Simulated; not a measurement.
# LaCuGa3, r2SCAN: a self-consistent calculation at fixed positions

Program: an electronic-structure code (development build), plane waves with its own PAW datasets. The cell is a slab in vacuum. It was generated, and needn't be a real material.

## Input

Lengths are in Å, energies in eV and positions fractional. Keys for the starting density, mixing and convergence are left out.

```yaml
crystal:
  lattice:
    - [4.496187, 0.0, 0.0]
    - [2.226608, 5.699852, 0.0]
    - [0.0, 0.0, 19.95226784]
  atoms:
    - { symbol: La, position: [0.084196, 0.89835, 0.49567852] }
    - { symbol: Cu, position: [0.364331, 0.257048, 0.57398327] }
    - { symbol: Ga, position: [0.350027, 0.307011, 0.43258698] }
    - { symbol: Ga, position: [0.748619, 0.457395, 0.54218782] }
    - { symbol: Ga, position: [0.696729, 0.528277, 0.42601674] }
kpoints:
  mp_grid: { grid: [4, 3, 1], shift: [0.0, 0.0, 0.0] }
magnetization:
  spin_polarized: false
scf:
  occupations: { method: fermi_dirac }
  lower_state_search: "off"
hamiltonian:
  pseudopotentials: { kind: paw }
  xc: r2scan
efield:
  axis: 3
  dipole_correction: true
  amplitude: -0.145
basis:
  ecutwfc: 500
```

## Result

- Free energy: -24264.9675 eV per cell, -4852.9935 eV per atom (its zero depends on the PAW datasets)
- Energy extrapolated to zero smearing: -24264.9252 eV per cell
- Valence electrons: 69
- k-points at the start of the run: 7
- Spin: not polarised

Electrons near each atom are the smooth valence density's integral over a sphere (radii in Å: La 1.40, Cu 1.40, Ga 1.40). The spheres may overlap, only waves up to 11 Å⁻¹ are summed, and the values aren't ionic charges.

| Atom | Electrons |
|---|---|
| La 1 | 8.06 |
| Cu 2 | 18.23 |
| Ga 3 | 11.88 |
| Ga 4 | 11.99 |
| Ga 5 | 12.03 |

Long-wave Fourier components of the smooth valence density, as its integral over the cell times exp(-iG·r), in electrons:

| h k l | d, Å | Re | Im |
|---|---|---|---|
| 0 0 1 | 19.952 | -63.2 | 0.51 |
| 0 0 2 | 9.976 | 47.3 | -1.26 |
| 0 0 3 | 6.651 | -25.6 | 2.31 |
| 0 1 0 | 5.700 | -21.1 | -24.7 |
| 0 1 1 | 5.481 | 24.2 | 25.2 |
| 0 1 -1 | 5.481 | 13.7 | 18.6 |
| 0 0 4 | 4.988 | 3.31 | -3.51 |
| 0 1 2 | 4.949 | -22.4 | -19.7 |
| 0 1 -2 | 4.949 | -3.95 | -8.96 |
| 0 1 3 | 4.328 | 16.2 | 9.24 |
| 0 1 -3 | 4.328 | -5.78 | -1.64 |
| 1 0 0 | 4.188 | -15.5 | -3.34 |
| 1 1 0 | 4.177 | -7.25 | 0.08 |
| 1 0 1 | 4.099 | 17.0 | 1.81 |

This state isn't known to be the ground state.
